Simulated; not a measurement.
# W2Cr2B2, LDA with spin-orbit coupling: a self-consistent calculation at fixed positions

Program: an electronic-structure code (development build), plane waves with its own PAW datasets. The cell is a known structure type with other elements put in, at an estimated volume. It was generated, and needn't be a real material.

## Input

Lengths are in Å, energies in eV and positions fractional. Keys for the starting density, mixing and convergence are left out.

```yaml
crystal:
  lattice:
    - [3.104576, 0.0, 0.0]
    - [1.552288, -6.742242, 0.0]
    - [0.0, 0.0, -3.007994]
  atoms:
    - { symbol: W, position: [0.91002, 0.17996, 0.75] }
    - { symbol: W, position: [0.08998, 0.82004, 0.25] }
    - { symbol: Cr, position: [0.30058, 0.39884, 0.25] }
    - { symbol: Cr, position: [0.69942, 0.60116, 0.75] }
    - { symbol: B, position: [0.4645, 0.071, 0.25] }
    - { symbol: B, position: [0.5355, 0.929, 0.75] }
kpoints:
  mp_grid: { grid: [6, 3, 6], shift: [0.0, 0.0, 0.0] }
magnetization:
  noncollinear: true
  spin_orbit: true
scf:
  occupations: { method: fermi_dirac }
hamiltonian:
  pseudopotentials: { kind: paw_fr }
  xc: lda
basis:
  ecutwfc: 420
```

## Result

- Free energy: -27254.3763 eV per cell, -4542.3960 eV per atom (its zero depends on the PAW datasets)
- Energy extrapolated to zero smearing: -27254.3153 eV per cell
- Valence electrons: 62
- k-points at the start of the run: 40
- Spin: spinor wavefunctions, with every site's spin moment under 0.01 μB

Electrons near each atom are the smooth valence density's integral over a sphere (radii in Å: W 1.40, Cr 1.40, B 1.15). The spheres may overlap, only waves up to 11 Å⁻¹ are summed, and the values aren't ionic charges.

| Atom | Electrons |
|---|---|
| W 1 | 13.05 |
| W 2 | 13.05 |
| Cr 3 | 13.98 |
| Cr 4 | 13.98 |
| B 5 | 3.65 |
| B 6 | 3.65 |

Long-wave Fourier components of the smooth valence density, as its integral over the cell times exp(-iG·r), in electrons:

| h k l | d, Å | Re | Im |
|---|---|---|---|
| 0 1 0 | 6.742 | -5.64 | 0.00 |
| 0 2 0 | 3.371 | -2.58 | 0.00 |
| 1 0 0 | 3.025 | 3.85 | 0.00 |
| 1 1 0 | 3.025 | 3.85 | 0.00 |
| 0 1 1 | 2.747 | 0.37 | 0.00 |
| 0 1 -1 | 2.747 | -0.37 | 0.00 |
| 1 2 0 | 2.554 | 10.4 | 0.00 |
| 1 -1 0 | 2.554 | 10.4 | 0.00 |
| 0 3 0 | 2.247 | -4.07 | 0.00 |
| 0 2 1 | 2.244 | 20.3 | 0.00 |
| 0 2 -1 | 2.244 | -20.3 | 0.00 |
| 1 0 1 | 2.133 | -18.3 | 0.00 |
| 1 0 -1 | 2.133 | 18.3 | 0.00 |
| 1 1 1 | 2.133 | 18.3 | 0.00 |

This state isn't known to be the ground state.
